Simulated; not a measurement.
# Cu2Al2O4, PBE with spin-orbit coupling: a self-consistent calculation at fixed positions

Program: an electronic-structure code (development build), plane waves with its own PAW datasets. The cell is strained, with displaced atoms. It was generated, and needn't be a real material. It carries a charge of +2 e.

## Input

Lengths are in Å, energies in eV and positions fractional. Keys for the starting density, mixing and convergence are left out.

```yaml
crystal:
  lattice:
    - [2.815269, 0.007062, -0.084148]
    - [-1.401518, 2.444063, 0.073262]
    - [-0.336494, 0.14401, 11.417721]
  atoms:
    - { symbol: Cu, position: [0.407158, 0.699682, 0.255115], spin: 1, spin_axis: [-0.02946, 0.01261, 0.99949] }
    - { symbol: Cu, position: [0.618576, 0.166948, 0.75877], spin: -1, spin_axis: [-0.02946, 0.01261, 0.99949] }
    - { symbol: Al, position: [0.912971, 0.996126, 0.989476] }
    - { symbol: Al, position: [0.026453, 0.003644, 0.48447] }
    - { symbol: O, position: [0.398947, 0.674997, 0.068426] }
    - { symbol: O, position: [0.718647, 0.374382, 0.588698] }
    - { symbol: O, position: [0.401943, 0.794194, 0.402027] }
    - { symbol: O, position: [0.695817, 0.373409, 0.92137] }
kpoints:
  mp_grid: { grid: [7, 7, 2], shift: [0.5, 0.5, 0.0] }
magnetization:
  noncollinear: true
  spin_orbit: true
scf:
  occupations: { method: fermi_dirac }
hamiltonian:
  pseudopotentials: { kind: paw_fr }
  xc: pbe
total_charge: 2
basis:
  ecutwfc: 420
```

## Result

- Free energy: -16617.5944 eV per cell, -2077.1993 eV per atom (its zero depends on the PAW datasets)
- Energy extrapolated to zero smearing: -16617.5068 eV per cell
- Valence electrons: 66
- k-points at the start of the run: 98
- Spin: spinor wavefunctions
- Total spin moment of the cell: about (-1.1, -0.4, -0.7) μB

Electrons near each atom are the smooth valence density's integral over a sphere (radii in Å: Cu 1.40, Al 1.40, O 0.95). The spheres may overlap, only waves up to 11 Å⁻¹ are summed, and the values aren't ionic charges. The spin moments are the program's own, under a smooth weight round each atom that overlaps its neighbours', so an atom can show some of a neighbour's spin and they needn't add up to the total.

| Atom | Electrons | Spin moment (x, y, z), μB |
|---|---|---|
| Cu 1 | 18.61 | -0.13, -0.04, -0.07 |
| Cu 2 | 18.18 | -0.36, -0.12, -0.21 |
| Al 3 | 5.50 | -0.07, -0.02, -0.04 |
| Al 4 | 3.64 | -0.04, -0.01, -0.02 |
| O 5 | 5.75 | -0.20, -0.07, -0.12 |
| O 6 | 5.58 | -0.25, -0.08, -0.15 |
| O 7 | 5.88 | -0.05, -0.02, -0.03 |
| O 8 | 5.86 | -0.14, -0.05, -0.09 |

Long-wave Fourier components of the smooth valence density, as the integral over the cell of the density times exp(-iG·r), in electrons:

| h k l | d, Å | Re | Im |
|---|---|---|---|
| 0 0 1 | 11.400 | 1.19 | -0.05 |
| 0 0 2 | 5.700 | -19.9 | 4.23 |
| 0 0 3 | 3.800 | 2.72 | 0.38 |
| 0 0 4 | 2.850 | 20.0 | -5.63 |
| 0 1 0 | 2.447 | -3.34 | 2.78 |
| 1 0 0 | 2.444 | -28.3 | 4.64 |
| 1 -1 0 | 2.431 | -22.9 | 8.27 |
| 1 -1 -1 | 2.410 | -20.8 | 9.38 |
| 1 0 -1 | 2.409 | 20.7 | -2.68 |
| 0 1 1 | 2.405 | 27.4 | 6.72 |
| 0 1 -1 | 2.380 | -31.3 | -8.87 |
| 1 0 1 | 2.371 | -22.2 | 3.97 |
| 1 -1 1 | 2.348 | 23.5 | -8.08 |
| 1 -1 -2 | 2.290 | 11.8 | -4.93 |

This state isn't known to be the ground state.
